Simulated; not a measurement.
# Se2CeRb, r2SCAN: a self-consistent calculation at fixed positions

Program: an electronic-structure code (development build), plane waves with its own PAW datasets. The cell matches entry 4318770 of the Crystallography Open Database, at 0.999 times its volume per atom.

## Input

Lengths are in Å, energies in eV and positions fractional. Keys for the starting density, mixing and convergence are left out.

```yaml
crystal:
  lattice:
    - [2.192971, 3.798333, 0.0]
    - [-2.192971, 3.798333, 0.0]
    - [-2.192971, 1.266108, 7.882888]
  atoms:
    - { symbol: Se, position: [0.2345, 0.531, 0.7035] }
    - { symbol: Se, position: [0.7655, 0.469, 0.2965] }
    - { symbol: Ce, position: [0.5, 0.0, 0.5] }
    - { symbol: Rb, position: [0.0, 0.0, 0.0] }
kpoints:
  mp_grid: { grid: [5, 5, 3], shift: [0.0, 0.5, 0.0] }
magnetization:
  spin_polarized: false
scf:
  occupations: { method: fermi_dirac, width: 0.1441 }
  lower_state_search: standard
hamiltonian:
  pseudopotentials: { kind: paw }
  xc: r2scan
basis:
  ecutwfc: 500
```

## Result

- Free energy: -20831.7469 eV per cell, -5207.9367 eV per atom (its zero depends on the PAW datasets)
- Energy extrapolated to zero smearing: -20831.5145 eV per cell
- Valence electrons: 53
- k-points at the start of the run: 24
- Spin: not polarised

Electrons near each atom are the smooth valence density's integral over a sphere (radii in Å: Se 1.40, Ce 1.40, Rb 1.40). The spheres may overlap, only waves up to 11 Å⁻¹ are summed, and the values aren't ionic charges.

| Atom | Electrons |
|---|---|
| Se 1 | 15.12 |
| Se 2 | 15.12 |
| Ce 3 | 9.22 |
| Rb 4 | 7.49 |

Long-wave Fourier components of the smooth valence density, as its integral over the cell times exp(-iG·r), in electrons:

| h k l | d, Å | Re | Im |
|---|---|---|---|
| 0 0 1 | 7.883 | -11.1 | 0.00 |
| 0 0 2 | 3.941 | -9.23 | 0.00 |
| 1 0 0 | 3.750 | 1.58 | 0.00 |
| 1 1 0 | 3.750 | 1.58 | 0.00 |
| 0 1 1 | 3.750 | 1.58 | 0.00 |
| 1 0 -1 | 3.616 | -12.9 | 0.00 |
| 0 1 0 | 3.616 | -12.9 | 0.00 |
| 1 1 1 | 3.616 | -12.9 | 0.00 |
| 1 0 1 | 3.196 | 30.7 | 0.00 |
| 1 1 -1 | 3.196 | 30.7 | 0.00 |
| 0 1 2 | 3.196 | 30.7 | 0.00 |
| 1 0 -2 | 2.962 | 9.79 | 0.00 |
| 1 1 2 | 2.962 | 9.79 | 0.00 |
| 0 1 -1 | 2.962 | 9.79 | 0.00 |

This state isn't known to be the ground state.
